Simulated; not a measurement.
# B11N12, PBE: a self-consistent calculation at fixed positions

Program: an electronic-structure code (development build), plane waves with its own PAW datasets. The cell is a crystal's, with a point defect. It was generated, and needn't be a real material.

## Input

Lengths are in Å, energies in eV and positions fractional. Keys for the starting density, mixing and convergence are left out.

```yaml
crystal:
  lattice:
    - [0.0, 3.597932, 3.597932]
    - [3.597932, 0.0, 3.597932]
    - [5.39689801, 5.39689801, 0.0]
  atoms:
    - { symbol: B, position: [0.0, 0.0, 0.333333333] }
    - { symbol: B, position: [0.0, 0.0, 0.666666667] }
    - { symbol: B, position: [0.0, 0.5, 0.0] }
    - { symbol: B, position: [0.0, 0.5, 0.333333333] }
    - { symbol: B, position: [0.0, 0.5, 0.666666667] }
    - { symbol: B, position: [0.5, 0.0, 0.0] }
    - { symbol: B, position: [0.5, 0.0, 0.333333333] }
    - { symbol: B, position: [0.5, 0.0, 0.666666667] }
    - { symbol: B, position: [0.5, 0.5, 0.0] }
    - { symbol: B, position: [0.5, 0.5, 0.333333333] }
    - { symbol: B, position: [0.5, 0.5, 0.666666667] }
    - { symbol: "N", position: [0.125, 0.125, 0.083333333], spin: 0.5 }
    - { symbol: "N", position: [0.125, 0.125, 0.416666667] }
    - { symbol: "N", position: [0.125, 0.125, 0.75], spin: 0.5 }
    - { symbol: "N", position: [0.125, 0.625, 0.083333333], spin: 0.5 }
    - { symbol: "N", position: [0.125, 0.625, 0.416666667] }
    - { symbol: "N", position: [0.125, 0.625, 0.75] }
    - { symbol: "N", position: [0.625, 0.125, 0.083333333], spin: 0.5 }
    - { symbol: "N", position: [0.625, 0.125, 0.416666667] }
    - { symbol: "N", position: [0.625, 0.125, 0.75] }
    - { symbol: "N", position: [0.625, 0.625, 0.083333333] }
    - { symbol: "N", position: [0.625, 0.625, 0.416666667] }
    - { symbol: "N", position: [0.625, 0.625, 0.75] }
kpoints:
  mp_grid: { grid: [4, 4, 3], shift: [0.0, 0.0, 0.5] }
magnetization:
  spin_polarized: true
scf:
  occupations: { method: fermi_dirac }
hamiltonian:
  pseudopotentials: { kind: paw }
  xc: pbe
basis:
  ecutwfc: 420
total_charge: -1
```

## Result

- Free energy: -6331.8880 eV per cell, -275.2995 eV per atom (its zero depends on the PAW datasets)
- Energy extrapolated to zero smearing: -6331.8531 eV per cell
- Valence electrons: 94
- k-points at the start of the run: 17
- Spin: collinear
- Total spin moment of the cell: about 1.8 μB

Electrons near each atom are the smooth valence density's integral over a sphere (radii in Å: B 1.15, N 1.02). The spheres may overlap, only waves up to 11 Å⁻¹ are summed, and the values aren't ionic charges. The spin moments are the program's own, from other spheres that don't overlap.

| Atom | Electrons | Spin moment, μB |
|---|---|---|
| B 1 | 4.38 | 0.00 |
| B 2 | 4.39 | 0.00 |
| B 3 | 4.36 | 0.00 |
| B 4 | 4.37 | 0.00 |
| B 5 | 4.39 | 0.00 |
| B 6 | 4.36 | 0.00 |
| B 7 | 4.37 | 0.00 |
| B 8 | 4.39 | 0.00 |
| B 9 | 4.36 | 0.00 |
| B 10 | 4.38 | 0.00 |
| B 11 | 4.38 | 0.00 |
| N 12 | 5.25 | 0.29 |
| N 13 | 5.53 | 0.05 |
| N 14 | 5.28 | 0.23 |
| N 15 | 5.25 | 0.28 |
| N 16 | 5.54 | 0.02 |
| N 17 | 5.54 | 0.01 |
| N 18 | 5.25 | 0.28 |
| N 19 | 5.54 | 0.02 |
| N 20 | 5.54 | 0.01 |
| N 21 | 5.53 | 0.01 |
| N 22 | 5.54 | 0.01 |
| N 23 | 5.54 | 0.00 |

Long-wave Fourier components of the smooth valence density, as its integral over the cell times exp(-iG·r), in electrons:

| h k l | d, Å | Re | Im |
|---|---|---|---|
| 0 0 1 | 6.232 | -2.27 | 0.03 |
| 1 1 1 | 4.407 | -1.88 | 0.02 |
| 0 1 1 | 4.154 | -1.82 | 0.02 |
| 1 0 1 | 4.154 | -1.82 | 0.02 |
| 0 1 0 | 4.154 | -1.79 | -0.05 |
| 1 0 0 | 4.154 | -1.79 | -0.05 |
| 1 1 2 | 3.598 | -1.59 | 0.05 |
| 1 1 0 | 3.598 | -1.61 | -0.03 |
| 0 0 2 | 3.116 | -1.38 | -0.05 |
| 0 1 2 | 3.023 | -1.32 | 0.03 |
| 1 0 2 | 3.023 | -1.32 | 0.03 |
| 0 1 -1 | 3.023 | -1.29 | -0.02 |
| 1 0 -1 | 3.023 | -1.29 | -0.02 |
| 1 1 3 | 2.544 | -0.96 | 0.02 |

This state isn't known to be the ground state.
